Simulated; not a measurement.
# Sc2Si2Au2, a composed functional: a self-consistent calculation at fixed positions

Program: an electronic-structure code (development build), plane waves with its own PAW datasets. The cell is a known structure type with other elements put in, at an estimated volume. It was generated, and needn't be a real material.

## Input

Lengths are in Å, energies in eV and positions fractional. Keys for the starting density, mixing and convergence are left out.

```yaml
crystal:
  lattice:
    - [2.135047, 3.698009, 0.0]
    - [-2.135047, 3.698009, 0.0]
    - [0.0, 0.0, 6.785249]
  atoms:
    - { symbol: Sc, position: [0.0, 0.0, 0.0012] }
    - { symbol: Sc, position: [0.0, 0.0, 0.5012] }
    - { symbol: Si, position: [0.3333, 0.3334, 0.298] }
    - { symbol: Si, position: [0.6666, 0.6667, 0.798] }
    - { symbol: Au, position: [0.3333, 0.3334, 0.7] }
    - { symbol: Au, position: [0.6666, 0.6667, 0.2] }
kpoints:
  mp_grid: { grid: [3, 3, 2], shift: [0, 0, 0] }
magnetization:
  spin_polarized: false
scf:
  occupations: { method: fermi_dirac }
hamiltonian:
  pseudopotentials: { kind: paw }
  xc:
    exchange: pbe
    correlation: pbe
    exx: { coeff: 0.28, omega: 0.148 }
basis:
  ecutwfc: 420
```

## Result

The hybrid ran on the mesh above. Its free energy and density were then corrected to a 5×5×3 mesh, by adding the change that a PBE run showed between the two meshes.

- Free energy: -31854.7292 eV per cell, -5309.1215 eV per atom (its zero depends on the PAW datasets)
- Valence electrons: 68
- k-points at the start of the run: 8
- Spin: not polarised

Electrons near each atom are the smooth valence density's integral over a sphere (radii in Å: Sc 1.40, Si 1.40, Au 1.40). The spheres may overlap, only waves up to 11 Å⁻¹ are summed, and the values aren't ionic charges.

| Atom | Electrons |
|---|---|
| Sc 1 | 9.48 |
| Sc 2 | 9.48 |
| Si 3 | 3.48 |
| Si 4 | 3.48 |
| Au 5 | 18.15 |
| Au 6 | 18.15 |

Long-wave Fourier components of the smooth valence density, as the integral over the cell of the density times exp(-iG·r), in electrons:

| h k l | d, Å | Re | Im |
|---|---|---|---|
| 0 1 0 | 3.698 | -0.80 | 0.00 |
| 1 0 0 | 3.698 | -0.80 | 0.00 |
| 1 1 0 | 3.698 | -0.79 | 0.00 |
| 0 0 2 | 3.393 | -9.51 | -13.7 |
| 0 1 1 | 3.247 | 18.4 | 7.40 |
| 0 1 -1 | 3.247 | -18.4 | 7.42 |
| 1 0 1 | 3.247 | 18.4 | 7.42 |
| 1 0 -1 | 3.247 | -18.4 | 7.40 |
| 1 1 1 | 3.247 | -18.4 | -7.41 |
| 1 1 -1 | 3.247 | 18.4 | -7.41 |
| 0 1 2 | 2.500 | 18.7 | 5.19 |
| 0 1 -2 | 2.500 | 18.6 | -5.19 |
| 1 0 2 | 2.500 | 18.6 | 5.19 |
| 1 0 -2 | 2.500 | 18.7 | -5.19 |

This state isn't known to be the ground state.
